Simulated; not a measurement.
# CeSe2Rb, LDA with spin-orbit coupling: a self-consistent calculation at fixed positions

Program: an electronic-structure code (development build), plane waves with its own PAW datasets. The cell is a known structure type with other elements put in, at an estimated volume. It was generated, and needn't be a real material.

## Input

Lengths are in Å, energies in eV and positions fractional. Keys for the starting density, mixing and convergence are left out.

```yaml
crystal:
  lattice:
    - [2.15876752, 3.73909197, 0.0]
    - [-2.15876752, 3.73909197, 0.0]
    - [0.0, -2.49272831, 7.73985863]
  atoms:
    - { symbol: Ce, position: [0.5, 0.5, 0.5], spin: 1, spin_axis: [0.94841, -0.13754, 0.28566] }
    - { symbol: Se, position: [0.2334, 0.2334, 0.7002] }
    - { symbol: Se, position: [0.7666, 0.7666, 0.2998] }
    - { symbol: Rb, position: [0.0, 0.0, 0.0] }
kpoints:
  mp_grid: { grid: [5, 5, 3], shift: [0.5, 0.5, 0.0] }
magnetization:
  noncollinear: true
  spin_orbit: true
scf:
  occupations: { method: fermi_dirac, width: 0.0487 }
hamiltonian:
  pseudopotentials: { kind: paw_fr }
  xc: lda
basis:
  ecutwfc: 420
```

## Result

- Free energy: -20347.9228 eV per cell, -5086.9807 eV per atom (its zero depends on the PAW datasets)
- Energy extrapolated to zero smearing: -20347.8845 eV per cell
- Valence electrons: 53
- k-points at the start of the run: 38
- Spin: spinor wavefunctions
- Total spin moment of the cell: about (0.4, -0.2, 0.8) μB

Electrons near each atom are the smooth valence density's integral over a sphere (radii in Å: Ce 1.40, Se 1.40, Rb 1.40). The spheres may overlap, only waves up to 11 Å⁻¹ are summed, and the values aren't ionic charges. The spin moments are the program's own, under a smooth weight round each atom that overlaps its neighbours', so an atom can show some of a neighbour's spin and they needn't add up to the total.

| Atom | Electrons | Spin moment (x, y, z), μB |
|---|---|---|
| Ce 1 | 9.29 | 0.34, -0.19, 0.65 |
| Se 2 | 15.10 | 0.00, 0.00, -0.01 |
| Se 3 | 15.10 | 0.00, 0.00, -0.01 |
| Rb 4 | 7.44 | 0.00, 0.00, 0.00 |

Long-wave Fourier components of the smooth valence density, as its integral over the cell times exp(-iG·r), in electrons:

| h k l | d, Å | Re | Im |
|---|---|---|---|
| 0 0 1 | 7.740 | -11.7 | 0.00 |
| 0 0 2 | 3.870 | -8.56 | 0.00 |
| 0 1 0 | 3.692 | 1.71 | 0.00 |
| 1 0 0 | 3.692 | 1.71 | 0.00 |
| 1 1 -1 | 3.692 | 1.71 | 0.00 |
| 0 1 -1 | 3.559 | -12.8 | 0.00 |
| 1 0 -1 | 3.559 | -12.8 | 0.00 |
| 1 1 0 | 3.559 | -12.8 | 0.00 |
| 0 1 1 | 3.143 | 30.0 | 0.00 |
| 1 0 1 | 3.143 | 30.0 | 0.00 |
| 1 1 -2 | 3.143 | 30.0 | 0.00 |
| 0 1 -2 | 2.912 | 10.3 | 0.00 |
| 1 0 -2 | 2.912 | 10.3 | 0.00 |
| 1 1 1 | 2.912 | 10.3 | 0.00 |

This state isn't known to be the ground state. An open f shell has many self-consistent states, and a run often ends in a higher one.
